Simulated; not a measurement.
# Ti2Pr2Ge2, PBE: a self-consistent calculation at fixed positions

Program: an electronic-structure code (development build), plane waves with its own PAW datasets. The cell is strained, with displaced atoms. It was generated, and needn't be a real material.

## Input

Lengths are in Å, energies in eV and positions fractional. Keys for the starting density, mixing and convergence are left out.

```yaml
crystal:
  lattice:
    - [4.065349, -0.035209, 0.079924]
    - [-0.035209, 4.102051, 0.065702]
    - [0.152821, 0.125627, 7.803274]
  atoms:
    - { symbol: Ti, position: [0.766049, 0.242042, 0.014382] }
    - { symbol: Ti, position: [0.214888, 0.808246, 0.014187] }
    - { symbol: Pr, position: [0.2937, 0.325346, 0.665654] }
    - { symbol: Pr, position: [0.722981, 0.717581, 0.34936] }
    - { symbol: Ge, position: [0.233195, 0.250215, 0.21408] }
    - { symbol: Ge, position: [0.757812, 0.754858, 0.775893] }
kpoints:
  mp_grid: { grid: [5, 5, 3], shift: [0.5, 0.0, 0.0] }
magnetization:
  spin_polarized: false
scf:
  occupations: { method: fermi_dirac }
  lower_state_search: "off"
hamiltonian:
  pseudopotentials: { kind: paw }
  xc: pbe
basis:
  ecutwfc: 420
```

## Result

- Free energy: -27460.3024 eV per cell, -4576.7171 eV per atom (its zero depends on the PAW datasets)
- Energy extrapolated to zero smearing: -27459.8503 eV per cell
- Valence electrons: 78
- k-points at the start of the run: 38
- Spin: not polarised

Electrons near each atom are the smooth valence density's integral over a sphere (radii in Å: Ti 1.40, Pr 1.40, Ge 1.40). The spheres may overlap, only waves up to 11 Å⁻¹ are summed, and the values aren't ionic charges.

| Atom | Electrons |
|---|---|
| Ti 1 | 11.04 |
| Ti 2 | 11.03 |
| Pr 3 | 10.49 |
| Pr 4 | 10.49 |
| Ge 5 | 13.31 |
| Ge 6 | 13.17 |

Long-wave Fourier components of the smooth valence density, as its integral over the cell times exp(-iG·r), in electrons:

| h k l | d, Å | Re | Im |
|---|---|---|---|
| 0 0 1 | 7.796 | 14.8 | -1.24 |
| 0 1 0 | 4.100 | -1.26 | 0.14 |
| 1 0 0 | 4.062 | 1.14 | 0.42 |
| 0 0 2 | 3.898 | -9.55 | -3.89 |
| 0 1 1 | 3.679 | -4.00 | -3.75 |
| 1 0 1 | 3.663 | -4.65 | -2.68 |
| 0 1 -1 | 3.581 | 16.0 | -0.46 |
| 1 0 -1 | 3.546 | 14.1 | 0.39 |
| 1 -1 0 | 2.912 | 16.7 | -1.16 |
| 0 1 2 | 2.872 | -11.9 | 0.36 |
| 1 0 2 | 2.870 | -14.3 | 0.18 |
| 1 1 0 | 2.860 | -13.5 | -0.02 |
| 0 1 -2 | 2.780 | 19.5 | -0.86 |
| 1 0 -2 | 2.759 | 17.3 | 0.71 |

This state isn't known to be the ground state.
